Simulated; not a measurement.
# S4, PBE: a self-consistent calculation at fixed positions

Program: an electronic-structure code (development build), plane waves with its own PAW datasets. The cell is a known structure type with other elements put in, then strained and with its atoms displaced. It was generated, and needn't be a real material.

## Input

Lengths are in Å, energies in eV and positions fractional. Keys for the starting density, mixing and convergence are left out.

```yaml
crystal:
  lattice:
    - [2.873805, 5.072486, -0.239969]
    - [-2.955851, 5.119856, -0.197316]
    - [-0.06955, -0.411676, 9.443138]
  atoms:
    - { symbol: S, position: [0.338587, 0.337997, 0.33475] }
    - { symbol: S, position: [0.66932, 0.676742, 0.843107] }
    - { symbol: S, position: [0.330515, 0.330123, 0.16712] }
    - { symbol: S, position: [0.664434, 0.67018, 0.665148] }
kpoints:
  mp_grid: { grid: [4, 4, 2], shift: [0.5, 0.0, 0.5] }
magnetization:
  spin_polarized: false
scf:
  occupations: { method: fermi_dirac }
  lower_state_search: "off"
hamiltonian:
  pseudopotentials: { kind: paw }
  xc: pbe
basis:
  ecutwfc: 420
```

## Result

- Free energy: -3601.4238 eV per cell, -900.3559 eV per atom (its zero depends on the PAW datasets)
- Energy extrapolated to zero smearing: -3601.2072 eV per cell
- Valence electrons: 24
- k-points at the start of the run: 16
- Spin: not polarised

Electrons near each atom are the smooth valence density's integral over a sphere (radii in Å: S 1.32). The spheres may overlap, only waves up to 11 Å⁻¹ are summed, and the values aren't ionic charges.

| Atom | Electrons |
|---|---|
| S 1 | 6.07 |
| S 2 | 5.83 |
| S 3 | 6.07 |
| S 4 | 5.83 |

Long-wave Fourier components of the smooth valence density, as its integral over the cell times exp(-iG·r), in electrons:

| h k l | d, Å | Re | Im |
|---|---|---|---|
| 0 0 1 | 9.416 | 0.19 | -0.13 |
| 0 1 0 | 5.094 | -8.56 | 0.21 |
| 1 1 0 | 5.081 | -9.08 | 0.25 |
| 1 0 0 | 5.019 | -8.83 | 0.04 |
| 0 0 2 | 4.708 | -7.76 | 0.24 |
| 1 1 -1 | 4.643 | -12.7 | 0.06 |
| 0 1 -1 | 4.537 | 12.4 | -0.17 |
| 1 0 -1 | 4.536 | 12.3 | 0.05 |
| 0 1 1 | 4.426 | -12.0 | 0.54 |
| 1 0 1 | 4.329 | -11.7 | 0.29 |
| 1 1 1 | 4.318 | 11.3 | -0.45 |
| 1 1 -2 | 3.613 | 3.37 | -0.40 |
| 1 0 -2 | 3.534 | 3.31 | 0.47 |
| 0 1 -2 | 3.510 | 3.18 | 0.38 |

This state isn't known to be the ground state.
